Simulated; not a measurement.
# S4N4C4Ca2, r2SCAN: a self-consistent calculation at fixed positions

Program: an electronic-structure code (development build), plane waves with its own PAW datasets. The cell is a known structure type with other elements put in, at an estimated volume, with no exact symmetry. It was generated, and needn't be a real material.

## Input

Lengths are in Å, energies in eV and positions fractional. Keys for the starting density, mixing and convergence are left out.

```yaml
crystal:
  lattice:
    - [4.88490414, 3.30204957, 0.0072309]
    - [4.8133121, -3.19487302, 0.00217761]
    - [0.10590057, -0.00493612, -7.86947243]
  atoms:
    - { symbol: S, position: [0.74126, 0.853727, 0.325375] }
    - { symbol: S, position: [0.149634, 0.26155, 0.177622] }
    - { symbol: S, position: [0.262623, 0.146491, 0.666762] }
    - { symbol: S, position: [0.852219, 0.742367, 0.823265] }
    - { symbol: "N", position: [0.766534, 0.351452, 0.551807] }
    - { symbol: "N", position: [0.664351, 0.2336, 0.948067] }
    - { symbol: "N", position: [0.232705, 0.659317, 0.447772] }
    - { symbol: "N", position: [0.342818, 0.765422, 0.051646] }
    - { symbol: C, position: [0.9688, 0.258879, 0.608096] }
    - { symbol: C, position: [0.745072, 0.022801, 0.894803] }
    - { symbol: C, position: [0.020233, 0.75367, 0.39592] }
    - { symbol: C, position: [0.250233, 0.981768, 0.103536] }
    - { symbol: Ca, position: [0.592459, 0.414665, 0.254487] }
    - { symbol: Ca, position: [0.411313, 0.599472, 0.749223] }
kpoints:
  mp_grid: { grid: [4, 4, 3], shift: [0.0, 0.0, 0.0] }
magnetization:
  spin_polarized: false
scf:
  occupations: { method: tetrahedron }
  lower_state_search: "off"
hamiltonian:
  pseudopotentials: { kind: paw }
  xc: r2scan
basis:
  ecutwfc: 500
```

## Result

- Free energy: -9819.3278 eV per cell, -701.3806 eV per atom (its zero depends on the PAW datasets)
- Valence electrons: 80
- k-points at the start of the run: 26
- Spin: not polarised

Electrons near each atom are the smooth valence density's integral over a sphere (radii in Å: S 1.32, N 1.02, C 1.06, Ca 1.40). The spheres may overlap, only waves up to 11 Å⁻¹ are summed, and the values aren't ionic charges.

| Atom | Electrons |
|---|---|
| S 1 | 5.69 |
| S 2 | 5.71 |
| S 3 | 5.61 |
| S 4 | 5.73 |
| N 5 | 5.32 |
| N 6 | 5.28 |
| N 7 | 5.22 |
| N 8 | 5.23 |
| C 9 | 4.70 |
| C 10 | 4.76 |
| C 11 | 4.63 |
| C 12 | 4.66 |
| Ca 13 | 8.31 |
| Ca 14 | 8.31 |

Long-wave Fourier components of the smooth valence density, as the integral over the cell of the density times exp(-iG·r), in electrons:

| h k l | d, Å | Re | Im |
|---|---|---|---|
| 0 0 1 | 7.870 | -0.59 | -0.03 |
| 1 0 0 | 5.452 | -5.86 | 0.43 |
| 0 1 0 | 5.342 | -5.88 | 0.68 |
| 1 1 0 | 4.848 | 15.5 | -0.96 |
| 1 0 1 | 4.494 | -7.32 | -0.10 |
| 1 0 -1 | 4.470 | -6.96 | 0.16 |
| 0 1 1 | 4.437 | 7.16 | 0.18 |
| 0 1 -1 | 4.403 | 8.07 | -0.21 |
| 1 1 1 | 4.151 | 0.37 | 0.20 |
| 1 1 -1 | 4.105 | -0.15 | 0.08 |
| 0 0 2 | 3.935 | -6.13 | 0.18 |
| 1 -1 0 | 3.248 | -0.30 | -0.03 |
| 1 0 2 | 3.200 | -5.31 | -0.39 |
| 1 0 -2 | 3.182 | 18.2 | -0.14 |

This state isn't known to be the ground state.
